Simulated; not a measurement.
# LaNi9Mg2, r2SCAN: a self-consistent calculation at fixed positions

Program: an electronic-structure code (development build), plane waves with its own PAW datasets. The cell is strained, with displaced atoms. It was generated, and needn't be a real material.

## Input

Lengths are in Å, energies in eV and positions fractional. Keys for the starting density, mixing and convergence are left out.

```yaml
crystal:
  lattice:
    - [4.907328, 0.105316, 0.072758]
    - [-2.362458, 4.260971, -0.016148]
    - [0.056787, -2.837994, 7.952039]
  atoms:
    - { symbol: La, position: [0.970319, 0.006396, 0.000775] }
    - { symbol: Ni, position: [0.596517, 0.07536, 0.517615] }
    - { symbol: Ni, position: [0.63585, 0.321626, 0.990088] }
    - { symbol: Ni, position: [0.267597, 0.6473, 0.986939] }
    - { symbol: Ni, position: [0.576488, 0.689494, 0.278381] }
    - { symbol: Ni, position: [0.618952, 0.188696, 0.249797] }
    - { symbol: Ni, position: [0.073824, 0.669334, 0.245798] }
    - { symbol: Ni, position: [0.337538, 0.272116, 0.745038] }
    - { symbol: Ni, position: [0.907409, 0.299446, 0.76518] }
    - { symbol: Ni, position: [0.397987, 0.825489, 0.72668] }
    - { symbol: Mg, position: [0.1653, 0.236749, 0.435307] }
    - { symbol: Mg, position: [0.822419, 0.686127, 0.558558] }
kpoints:
  mp_grid: { grid: [4, 5, 3], shift: [0.5, 0.5, 0.5] }
magnetization:
  spin_polarized: false
scf:
  occupations: { method: fermi_dirac }
  lower_state_search: "off"
hamiltonian:
  pseudopotentials: { kind: paw }
  xc: r2scan
basis:
  ecutwfc: 500
```

## Result

- Free energy: -62725.5598 eV per cell, -5227.1300 eV per atom (its zero depends on the PAW datasets)
- Energy extrapolated to zero smearing: -62725.3281 eV per cell
- Valence electrons: 193
- k-points at the start of the run: 30
- Spin: not polarised

Electrons near each atom are the smooth valence density's integral over a sphere (radii in Å: La 1.40, Ni 1.38, Mg 1.40). The spheres may overlap, only waves up to 11 Å⁻¹ are summed, and the values aren't ionic charges.

| Atom | Electrons |
|---|---|
| La 1 | 8.33 |
| Ni 2 | 17.90 |
| Ni 3 | 17.86 |
| Ni 4 | 17.90 |
| Ni 5 | 17.78 |
| Ni 6 | 17.80 |
| Ni 7 | 17.75 |
| Ni 8 | 17.97 |
| Ni 9 | 18.12 |
| Ni 10 | 17.78 |
| Mg 11 | 9.05 |
| Mg 12 | 9.08 |

Long-wave Fourier components of the smooth valence density, as its integral over the cell times exp(-iG·r), in electrons:

| h k l | d, Å | Re | Im |
|---|---|---|---|
| 0 0 1 | 7.963 | 5.28 | 4.01 |
| 1 0 0 | 4.294 | -29.6 | 3.44 |
| 0 1 -1 | 4.236 | -46.2 | -5.94 |
| 1 -1 0 | 4.109 | -40.7 | 2.32 |
| 0 1 0 | 4.066 | -5.79 | -12.1 |
| 1 0 -1 | 4.041 | -12.8 | -11.5 |
| 0 0 2 | 3.981 | -27.1 | 3.46 |
| 1 -1 1 | 3.977 | -21.7 | -4.00 |
| 1 0 1 | 3.563 | 22.8 | -9.23 |
| 0 1 -2 | 3.481 | -2.16 | 2.29 |
| 1 -1 -1 | 3.395 | 1.62 | -3.37 |
| 0 1 1 | 3.214 | 1.33 | 6.34 |
| 1 -1 2 | 3.182 | -1.94 | 1.27 |
| 1 0 -2 | 3.166 | -1.16 | 6.37 |

This state isn't known to be the ground state.
